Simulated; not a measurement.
# CdCrF6, r2SCAN: a self-consistent calculation at fixed positions

Program: an electronic-structure code (development build), plane waves with its own PAW datasets. The cell is strained, with displaced atoms. It was generated, and needn't be a real material.

## Input

Lengths are in Å, energies in eV and positions fractional. Keys for the starting density, mixing and convergence are left out.

```yaml
crystal:
  lattice:
    - [2.511661, 4.343343, 0.003011]
    - [-2.506278, 4.340236, -0.001111]
    - [0.001969, -2.893525, 4.564678]
  atoms:
    - { symbol: Cd, position: [0.447262, 0.538466, 0.492266] }
    - { symbol: Cr, position: [0.01515, 0.010819, 0.009311] }
    - { symbol: F, position: [0.220136, 0.643256, 0.809054] }
    - { symbol: F, position: [0.940649, 0.188098, 0.754031] }
    - { symbol: F, position: [0.607592, 0.940112, 0.777523] }
    - { symbol: F, position: [0.803739, 0.351459, 0.206925] }
    - { symbol: F, position: [0.064033, 0.775934, 0.244025] }
    - { symbol: F, position: [0.422766, 0.053431, 0.224376] }
kpoints:
  mp_grid: { grid: [4, 4, 4], shift: [0.5, 0.0, 0.5] }
magnetization:
  spin_polarized: false
scf:
  occupations: { method: fermi_dirac }
  lower_state_search: "off"
hamiltonian:
  pseudopotentials: { kind: paw }
  xc: r2scan
basis:
  ecutwfc: 500
```

## Result

- Free energy: -16510.7039 eV per cell, -2063.8380 eV per atom (its zero depends on the PAW datasets)
- Energy extrapolated to zero smearing: -16510.5490 eV per cell
- Valence electrons: 76
- k-points at the start of the run: 32
- Spin: not polarised

Electrons near each atom are the smooth valence density's integral over a sphere (radii in Å: Cd 1.40, Cr 1.40, F 0.96). The spheres may overlap, only waves up to 11 Å⁻¹ are summed, and the values aren't ionic charges.

| Atom | Electrons |
|---|---|
| Cd 1 | 18.78 |
| Cr 2 | 15.76 |
| F 3 | 6.80 |
| F 4 | 6.74 |
| F 5 | 6.73 |
| F 6 | 6.80 |
| F 7 | 6.79 |
| F 8 | 6.73 |

Long-wave Fourier components of the smooth valence density, as its integral over the cell times exp(-iG·r), in electrons:

| h k l | d, Å | Re | Im |
|---|---|---|---|
| 0 0 1 | 4.565 | 1.32 | -1.63 |
| 1 0 0 | 4.145 | 0.08 | -5.58 |
| 1 1 -1 | 4.138 | -2.25 | -2.77 |
| 0 1 0 | 4.138 | 2.96 | 3.58 |
| 0 1 -1 | 3.669 | 25.7 | -5.00 |
| 1 1 0 | 3.668 | 27.7 | 0.92 |
| 1 0 -1 | 3.667 | 24.3 | 3.54 |
| 1 0 1 | 2.692 | 19.6 | 2.77 |
| 1 1 -2 | 2.688 | 24.2 | -1.77 |
| 0 1 1 | 2.687 | 18.9 | -2.00 |
| 1 -1 0 | 2.509 | 2.17 | 7.83 |
| 2 1 -1 | 2.509 | 7.88 | 3.36 |
| 1 2 -1 | 2.506 | 5.65 | -5.29 |
| 0 1 -2 | 2.318 | -4.24 | 4.50 |

This state isn't known to be the ground state.
